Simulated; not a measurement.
# Rh12Pb4, PBE: a self-consistent calculation at fixed positions

Program: an electronic-structure code (development build), plane waves with its own PAW datasets. The cell is a known structure type with other elements put in, then strained and with its atoms displaced. It was generated, and needn't be a real material.

## Input

Lengths are in Å, energies in eV and positions fractional. Keys for the starting density, mixing and convergence are left out.

```yaml
crystal:
  lattice:
    - [6.538574, 0.08347, -0.022043]
    - [0.104076, 7.995311, 0.017308]
    - [-0.019071, 0.01201, 5.563769]
  atoms:
    - { symbol: Rh, position: [0.029854, 0.247191, 0.889471] }
    - { symbol: Rh, position: [0.478519, 0.745316, 0.403851] }
    - { symbol: Rh, position: [0.512317, 0.240111, 0.62022] }
    - { symbol: Rh, position: [0.965435, 0.743253, 0.111008] }
    - { symbol: Pb, position: [0.878518, 0.257224, 0.460489] }
    - { symbol: Pb, position: [0.615779, 0.764892, 0.949513] }
    - { symbol: Pb, position: [0.386021, 0.254696, 0.037707] }
    - { symbol: Pb, position: [0.126051, 0.746312, 0.562445] }
    - { symbol: Rh, position: [0.15614, 0.070928, 0.321301] }
    - { symbol: Rh, position: [0.335628, 0.935795, 0.841263] }
    - { symbol: Rh, position: [0.659781, 0.435693, 0.15221] }
    - { symbol: Rh, position: [0.813226, 0.584264, 0.643901] }
    - { symbol: Rh, position: [0.810952, 0.930493, 0.658513] }
    - { symbol: Rh, position: [0.675324, 0.058044, 0.15331] }
    - { symbol: Rh, position: [0.30644, 0.559321, 0.830251] }
    - { symbol: Rh, position: [0.165372, 0.427915, 0.310805] }
kpoints:
  mp_grid: { grid: [3, 3, 3], shift: [0.0, 0.0, 0.0] }
magnetization:
  spin_polarized: false
scf:
  occupations: { method: fermi_dirac }
  lower_state_search: "off"
hamiltonian:
  pseudopotentials: { kind: paw }
  xc: pbe
basis:
  ecutwfc: 420
```

## Result

- Free energy: -124447.0466 eV per cell, -7777.9404 eV per atom (its zero depends on the PAW datasets)
- Energy extrapolated to zero smearing: -124446.6098 eV per cell
- Valence electrons: 260
- k-points at the start of the run: 14
- Spin: not polarised

Electrons near each atom are the smooth valence density's integral over a sphere (radii in Å: Rh 1.40, Pb 1.40). The spheres may overlap, only waves up to 11 Å⁻¹ are summed, and the values aren't ionic charges.

| Atom | Electrons |
|---|---|
| Rh 1 | 16.12 |
| Rh 2 | 16.08 |
| Rh 3 | 16.09 |
| Rh 4 | 16.06 |
| Pb 5 | 12.56 |
| Pb 6 | 12.74 |
| Pb 7 | 12.76 |
| Pb 8 | 12.65 |
| Rh 9 | 16.15 |
| Rh 10 | 16.31 |
| Rh 11 | 16.18 |
| Rh 12 | 16.20 |
| Rh 13 | 16.20 |
| Rh 14 | 16.16 |
| Rh 15 | 16.22 |
| Rh 16 | 16.21 |

Long-wave Fourier components of the smooth valence density, as its integral over the cell times exp(-iG·r), in electrons:

| h k l | d, Å | Re | Im |
|---|---|---|---|
| 0 1 0 | 7.993 | 0.85 | 1.01 |
| 1 0 0 | 6.537 | -1.75 | 0.88 |
| 0 0 1 | 5.564 | 3.13 | 2.28 |
| 1 1 0 | 5.125 | -7.88 | 2.67 |
| 1 -1 0 | 4.997 | 3.35 | 4.71 |
| 0 1 1 | 4.576 | -14.7 | -2.02 |
| 0 1 -1 | 4.557 | 17.2 | -6.74 |
| 1 0 -1 | 4.251 | -13.5 | 1.59 |
| 1 0 1 | 4.223 | -10.8 | -8.32 |
| 0 2 0 | 3.997 | -21.7 | -1.08 |
| 1 1 -1 | 3.774 | -8.37 | 5.86 |
| 1 1 1 | 3.765 | -14.7 | 1.89 |
| 1 -1 -1 | 3.733 | 9.17 | 3.23 |
| 1 -1 1 | 3.703 | 9.76 | -3.71 |

This state isn't known to be the ground state.
